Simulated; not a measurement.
# Cu2TmGe2, PBE +U: a self-consistent calculation at fixed positions

Program: an electronic-structure code (development build), plane waves with its own PAW datasets. The cell is strained, with displaced atoms. It was generated, and needn't be a real material.

## Input

Lengths are in Å, energies in eV and positions fractional. Keys for the starting density, mixing and convergence are left out.

```yaml
crystal:
  lattice:
    - [-0.016694, 3.993531, -0.048856]
    - [4.08282, -0.016694, -0.099402]
    - [2.161669, 2.051628, -5.328441]
  atoms:
    - { symbol: Cu, position: [0.386011, 0.382513, 0.238412] }
    - { symbol: Cu, position: [0.631499, 0.604068, 0.762685] }
    - { symbol: Tm, position: [0.987798, 0.002133, 0.003023] }
    - { symbol: Ge, position: [0.735272, 0.236517, 0.50042] }
    - { symbol: Ge, position: [0.245272, 0.754571, 0.499802] }
kpoints:
  mp_grid: { grid: [5, 5, 4], shift: [0.5, 0.5, 0.5] }
magnetization:
  spin_polarized: true
scf:
  occupations: { method: fermi_dirac }
hamiltonian:
  pseudopotentials: { kind: paw }
  xc: pbe
  hubbard:
    projectors: atomic
    sites: [{ species: Cu, l: d, u: 2.0, j: 0.92 }]
basis:
  ecutwfc: 420
```

## Result

- Free energy: -34753.2143 eV per cell, -6950.6429 eV per atom (its zero depends on the PAW datasets)
- Energy extrapolated to zero smearing: -34753.0977 eV per cell
- Valence electrons: 89
- k-points at the start of the run: 50
- Spin: collinear
- Total spin moment of the cell: about 1.3 μB

Electrons near each atom are the smooth valence density's integral over a sphere (radii in Å: Cu 1.40, Tm 1.40, Ge 1.40). The spheres may overlap, only waves up to 11 Å⁻¹ are summed, and the values aren't ionic charges. The spin moments are the program's own, from other spheres that don't overlap.

| Atom | Electrons | Spin moment, μB |
|---|---|---|
| Cu 1 | 18.84 | 0.00 |
| Cu 2 | 18.83 | 0.00 |
| Tm 3 | 20.77 | 1.36 |
| Ge 4 | 13.06 | 0.00 |
| Ge 5 | 13.07 | 0.00 |

Long-wave Fourier components of the smooth valence density, as the integral over the cell of the density times exp(-iG·r), in electrons:

| h k l | d, Å | Re | Im |
|---|---|---|---|
| 0 0 1 | 5.248 | -1.80 | -0.37 |
| 0 1 1 | 3.866 | -5.79 | -1.48 |
| 1 0 1 | 3.763 | -5.63 | 2.46 |
| 0 1 0 | 3.741 | -5.60 | -1.23 |
| 1 0 0 | 3.702 | -5.93 | 2.56 |
| 1 -1 0 | 2.866 | 24.7 | -2.02 |
| 1 1 1 | 2.840 | 24.9 | -1.45 |
| 0 1 2 | 2.722 | 34.1 | -0.09 |
| 1 0 2 | 2.664 | 30.7 | -0.50 |
| 0 0 2 | 2.624 | 5.29 | -0.39 |
| 1 0 -1 | 2.600 | 32.2 | 0.51 |
| 0 1 -1 | 2.594 | 29.0 | 0.77 |
| 1 1 2 | 2.554 | 32.9 | 1.86 |
| 1 -1 -1 | 2.534 | 31.4 | 2.13 |

This state isn't known to be the ground state. An open f shell has many self-consistent states, and a run often ends in a higher one.
